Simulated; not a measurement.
# CaF6Pd, PBE: a self-consistent calculation at fixed positions

Program: an electronic-structure code (development build), plane waves with its own PAW datasets. The cell matches entry 1537399 of the Crystallography Open Database, at 0.972 times its volume per atom.

## Input

Lengths are in Å, energies in eV and positions fractional. Keys for the starting density, mixing and convergence are left out.

```yaml
crystal:
  lattice:
    - [2.5704, 4.452062, 0.0]
    - [-2.5704, 4.452062, 0.0]
    - [-2.5704, 1.484017, 4.817227]
  atoms:
    - { symbol: Ca, position: [0.5, 0.0, 0.5] }
    - { symbol: F, position: [0.249, 0.846, 0.79] }
    - { symbol: F, position: [0.905, 0.459, 0.79] }
    - { symbol: F, position: [0.636, 0.115, 0.79] }
    - { symbol: F, position: [0.751, 0.154, 0.21] }
    - { symbol: F, position: [0.095, 0.541, 0.21] }
    - { symbol: F, position: [0.364, 0.885, 0.21] }
    - { symbol: Pd, position: [0.0, 0.0, 0.0] }
kpoints:
  mp_grid: { grid: [4, 5, 4], shift: [0.0, 0.5, 0.0] }
magnetization:
  spin_polarized: false
scf:
  occupations: { method: fermi_dirac, width: 0.1456 }
  lower_state_search: "off"
hamiltonian:
  pseudopotentials: { kind: paw }
  xc: pbe
basis:
  ecutwfc: 420
```

## Result

- Free energy: -13641.1966 eV per cell, -1705.1496 eV per atom (its zero depends on the PAW datasets)
- Energy extrapolated to zero smearing: -13641.1960 eV per cell
- Valence electrons: 70
- k-points at the start of the run: 42
- Spin: not polarised

Electrons near each atom are the smooth valence density's integral over a sphere (radii in Å: Ca 1.40, F 0.96, Pd 1.40). The spheres may overlap, only waves up to 11 Å⁻¹ are summed, and the values aren't ionic charges.

| Atom | Electrons |
|---|---|
| Ca 1 | 8.70 |
| F 2 | 6.74 |
| F 3 | 6.74 |
| F 4 | 6.74 |
| F 5 | 6.74 |
| F 6 | 6.74 |
| F 7 | 6.74 |
| Pd 8 | 18.52 |

Long-wave Fourier components of the smooth valence density, as its integral over the cell times exp(-iG·r), in electrons:

| h k l | d, Å | Re | Im |
|---|---|---|---|
| 0 0 1 | 4.817 | 16.7 | 0.00 |
| 1 1 0 | 4.255 | 8.96 | 0.00 |
| 0 1 1 | 4.255 | 8.96 | 0.00 |
| 1 0 0 | 4.255 | 8.96 | 0.00 |
| 0 1 0 | 3.790 | 23.9 | 0.00 |
| 1 0 -1 | 3.790 | 23.9 | 0.00 |
| 1 1 1 | 3.790 | 23.9 | 0.00 |
| 0 1 2 | 2.805 | 13.2 | 0.00 |
| 1 0 1 | 2.805 | 13.2 | 0.00 |
| 1 1 -1 | 2.805 | 13.2 | 0.00 |
| 1 2 1 | 2.570 | 0.66 | 0.00 |
| 2 1 0 | 2.570 | 0.66 | 0.00 |
| 1 -1 -1 | 2.570 | 0.66 | 0.00 |
| 0 1 -1 | 2.424 | 4.63 | 0.00 |

This state isn't known to be the ground state.
